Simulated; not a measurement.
# NiCa2H2, r2SCAN: a self-consistent calculation at fixed positions

Program: an electronic-structure code (development build), plane waves with its own PAW datasets. The cell is a known structure type with other elements put in, at an estimated volume. It was generated, and needn't be a real material.

## Input

Lengths are in Å, energies in eV and positions fractional. Keys for the starting density, mixing and convergence are left out.

```yaml
crystal:
  lattice:
    - [0.0, 3.55144, 0.0]
    - [3.55144, 0.0, 0.0]
    - [1.77572, 1.77572, -6.062063]
  atoms:
    - { symbol: Ni, position: [0.0, 0.0, 0.0] }
    - { symbol: Ca, position: [0.34681, 0.34681, 0.30638] }
    - { symbol: Ca, position: [0.65319, 0.65319, 0.69362] }
    - { symbol: H, position: [0.14331, 0.14331, 0.71338] }
    - { symbol: H, position: [0.85669, 0.85669, 0.28662] }
kpoints:
  mp_grid: { grid: [5, 5, 3], shift: [0.5, 0.5, 0.0] }
magnetization:
  spin_polarized: false
scf:
  occupations: { method: fermi_dirac }
  lower_state_search: "off"
hamiltonian:
  pseudopotentials: { kind: paw }
  xc: r2scan
basis:
  ecutwfc: 500
```

## Result

- Free energy: -9521.3175 eV per cell, -1904.2635 eV per atom (its zero depends on the PAW datasets)
- Energy extrapolated to zero smearing: -9521.2739 eV per cell
- Valence electrons: 40
- k-points at the start of the run: 24
- Spin: not polarised

Electrons near each atom are the smooth valence density's integral over a sphere (radii in Å: Ni 1.38, Ca 1.40, H 0.66). The spheres may overlap, only waves up to 11 Å⁻¹ are summed, and the values aren't ionic charges.

| Atom | Electrons |
|---|---|
| Ni 1 | 17.49 |
| Ca 2 | 8.53 |
| Ca 3 | 8.53 |
| H 4 | 0.66 |
| H 5 | 0.66 |

Long-wave Fourier components of the smooth valence density, as its integral over the cell times exp(-iG·r), in electrons:

| h k l | d, Å | Re | Im |
|---|---|---|---|
| 0 0 1 | 6.062 | 10.7 | 0.00 |
| 0 1 0 | 3.408 | 8.31 | 0.00 |
| 0 1 1 | 3.408 | 8.32 | 0.00 |
| 1 0 0 | 3.408 | 8.31 | 0.00 |
| 1 0 1 | 3.408 | 8.32 | 0.00 |
| 0 0 2 | 3.031 | 3.95 | 0.00 |
| 0 1 2 | 2.668 | 21.4 | 0.00 |
| 0 1 -1 | 2.668 | 21.4 | 0.00 |
| 1 0 2 | 2.668 | 21.4 | 0.00 |
| 1 0 -1 | 2.668 | 21.4 | 0.00 |
| 1 1 1 | 2.511 | 23.1 | 0.00 |
| 1 -1 0 | 2.511 | 23.1 | 0.00 |
| 1 1 0 | 2.320 | 8.33 | 0.00 |
| 1 1 2 | 2.320 | 8.33 | 0.00 |

This state isn't known to be the ground state.
